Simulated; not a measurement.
# La2Ti2As2O2, r2SCAN: a self-consistent calculation at fixed positions

Program: an electronic-structure code (development build), plane waves with its own PAW datasets. The cell is a known structure type with other elements put in, then strained and with its atoms displaced. It was generated, and needn't be a real material.

## Input

Lengths are in Å, energies in eV and positions fractional. Keys for the starting density, mixing and convergence are left out.

```yaml
crystal:
  lattice:
    - [4.15404, 0.015194, 0.035085]
    - [0.015194, 4.169677, 0.01815]
    - [0.078018, 0.04036, 9.240864]
  atoms:
    - { symbol: La, position: [0.167161, 0.31154, 0.15511] }
    - { symbol: La, position: [0.783567, 0.765648, 0.845471] }
    - { symbol: Ti, position: [0.731862, 0.228452, 0.497081], spin: 1.0 }
    - { symbol: Ti, position: [0.22926, 0.759479, 0.468634], spin: 1.0 }
    - { symbol: As, position: [0.268129, 0.182953, 0.665506] }
    - { symbol: As, position: [0.707647, 0.76896, 0.363044] }
    - { symbol: O, position: [0.758686, 0.212174, 0.989464] }
    - { symbol: O, position: [0.236426, 0.796774, 0.006542] }
kpoints:
  mp_grid: { grid: [4, 4, 2], shift: [0.0, 0.5, 0.0] }
magnetization:
  spin_polarized: true
  magnetic_field: 6.44
scf:
  occupations: { method: cold, width: 0.2236 }
hamiltonian:
  pseudopotentials: { kind: paw }
  xc: r2scan
basis:
  ecutwfc: 500
```

## Result

- Free energy: -28414.1716 eV per cell, -3551.7714 eV per atom (its zero depends on the PAW datasets)
- Energy extrapolated to zero smearing: -28414.1713 eV per cell
- Valence electrons: 88
- k-points at the start of the run: 16
- Spin: collinear
- Total spin moment of the cell: about 0.5 μB

Electrons near each atom are the smooth valence density's integral over a sphere (radii in Å: La 1.40, Ti 1.40, As 1.40, O 0.95). The spheres may overlap, only waves up to 11 Å⁻¹ are summed, and the values aren't ionic charges. The spin moments are the program's own, from other spheres that don't overlap.

| Atom | Electrons | Spin moment, μB |
|---|---|---|
| La 1 | 8.15 | 0.01 |
| La 2 | 8.17 | 0.00 |
| Ti 3 | 11.13 | 0.11 |
| Ti 4 | 11.25 | 0.19 |
| As 5 | 14.30 | 0.00 |
| As 6 | 14.76 | -0.01 |
| O 7 | 5.66 | 0.00 |
| O 8 | 5.63 | 0.01 |

Long-wave Fourier components of the smooth valence density, as its integral over the cell times exp(-iG·r), in electrons:

| h k l | d, Å | Re | Im |
|---|---|---|---|
| 0 0 1 | 9.240 | -16.2 | -0.77 |
| 0 0 2 | 4.620 | 16.3 | 5.81 |
| 0 1 0 | 4.170 | 9.29 | 1.37 |
| 1 0 0 | 4.154 | 0.73 | 0.24 |
| 0 1 1 | 3.813 | 7.90 | 3.29 |
| 1 0 1 | 3.812 | 13.3 | -1.62 |
| 0 1 -1 | 3.788 | -14.2 | -7.01 |
| 1 0 -1 | 3.765 | -2.35 | -0.88 |
| 1 0 2 | 3.115 | -24.1 | 1.51 |
| 0 1 2 | 3.109 | -25.5 | 2.03 |
| 0 1 -2 | 3.082 | 29.5 | 2.82 |
| 0 0 3 | 3.080 | 6.50 | -9.59 |
| 1 0 -2 | 3.063 | 24.8 | 6.31 |
| 1 1 0 | 2.953 | -4.11 | -1.68 |

This state isn't known to be the ground state.
